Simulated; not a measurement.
# Pt3S4Cs2, a composed functional: a self-consistent calculation at fixed positions

Program: an electronic-structure code (development build), plane waves with its own PAW datasets. The cell is strained, with displaced atoms. It was generated, and needn't be a real material.

## Input

Lengths are in Å, energies in eV and positions fractional. Keys for the starting density, mixing and convergence are left out.

```yaml
crystal:
  lattice:
    - [-5.256681, 0.047776, 3.228028]
    - [5.196458, -0.082238, 3.125679]
    - [-0.111519, 6.502001, 3.14018]
  atoms:
    - { symbol: Pt, position: [0.025488, 0.002625, 0.992917] }
    - { symbol: S, position: [0.723592, 0.033541, 0.236487] }
    - { symbol: S, position: [0.28389, 0.944414, 0.763257] }
    - { symbol: S, position: [0.938882, 0.272081, 0.768396] }
    - { symbol: S, position: [0.042854, 0.706592, 0.258031] }
    - { symbol: Pt, position: [0.998965, 0.50098, 0.981054] }
    - { symbol: Pt, position: [0.504712, 0.998139, 0.996714] }
    - { symbol: Cs, position: [0.694323, 0.641056, 0.675866] }
    - { symbol: Cs, position: [0.331345, 0.34918, 0.31416] }
kpoints:
  mp_grid: { grid: [4, 4, 3], shift: [0.0, 0.5, 0.0] }
magnetization:
  spin_polarized: false
scf:
  occupations: { method: fermi_dirac }
  lower_state_search: "off"
hamiltonian:
  pseudopotentials: { kind: paw }
  xc: { exchange: { rpbe: 0.52, pbe: 0.48 }, correlation: pbe }
basis:
  ecutwfc: 420
```

## Result

- Free energy: -52562.8866 eV per cell, -5840.3207 eV per atom (its zero depends on the PAW datasets)
- Energy extrapolated to zero smearing: -52562.8852 eV per cell
- Valence electrons: 96
- k-points at the start of the run: 24
- Spin: not polarised

Electrons near each atom are the smooth valence density's integral over a sphere (radii in Å: Pt 1.40, S 1.32, Cs 1.40). The spheres may overlap, only waves up to 11 Å⁻¹ are summed, and the values aren't ionic charges.

| Atom | Electrons |
|---|---|
| Pt 1 | 17.31 |
| S 2 | 5.45 |
| S 3 | 5.66 |
| S 4 | 5.63 |
| S 5 | 5.39 |
| Pt 6 | 17.14 |
| Pt 7 | 17.12 |
| Cs 8 | 6.74 |
| Cs 9 | 6.72 |

Long-wave Fourier components of the smooth valence density, as the integral over the cell of the density times exp(-iG·r), in electrons:

| h k l | d, Å | Re | Im |
|---|---|---|---|
| 0 0 1 | 6.517 | 43.4 | 2.67 |
| 1 -1 0 | 5.225 | -12.4 | -2.62 |
| 1 0 1 | 5.054 | 13.1 | 0.49 |
| 1 0 0 | 5.042 | 16.6 | -0.90 |
| 0 1 0 | 5.015 | 14.5 | 0.31 |
| 0 1 1 | 4.935 | 16.3 | -1.39 |
| 1 -1 1 | 4.127 | -15.6 | -2.64 |
| 1 -1 -1 | 4.027 | -19.7 | 1.66 |
| 0 1 -1 | 3.419 | 15.5 | -0.12 |
| 1 0 2 | 3.409 | 15.0 | 2.43 |
| 1 0 -1 | 3.398 | 15.0 | -3.55 |
| 0 1 2 | 3.344 | 14.9 | -1.22 |
| 0 0 2 | 3.259 | 18.4 | 5.11 |
| 1 1 1 | 3.176 | 6.49 | -2.52 |

This state isn't known to be the ground state.
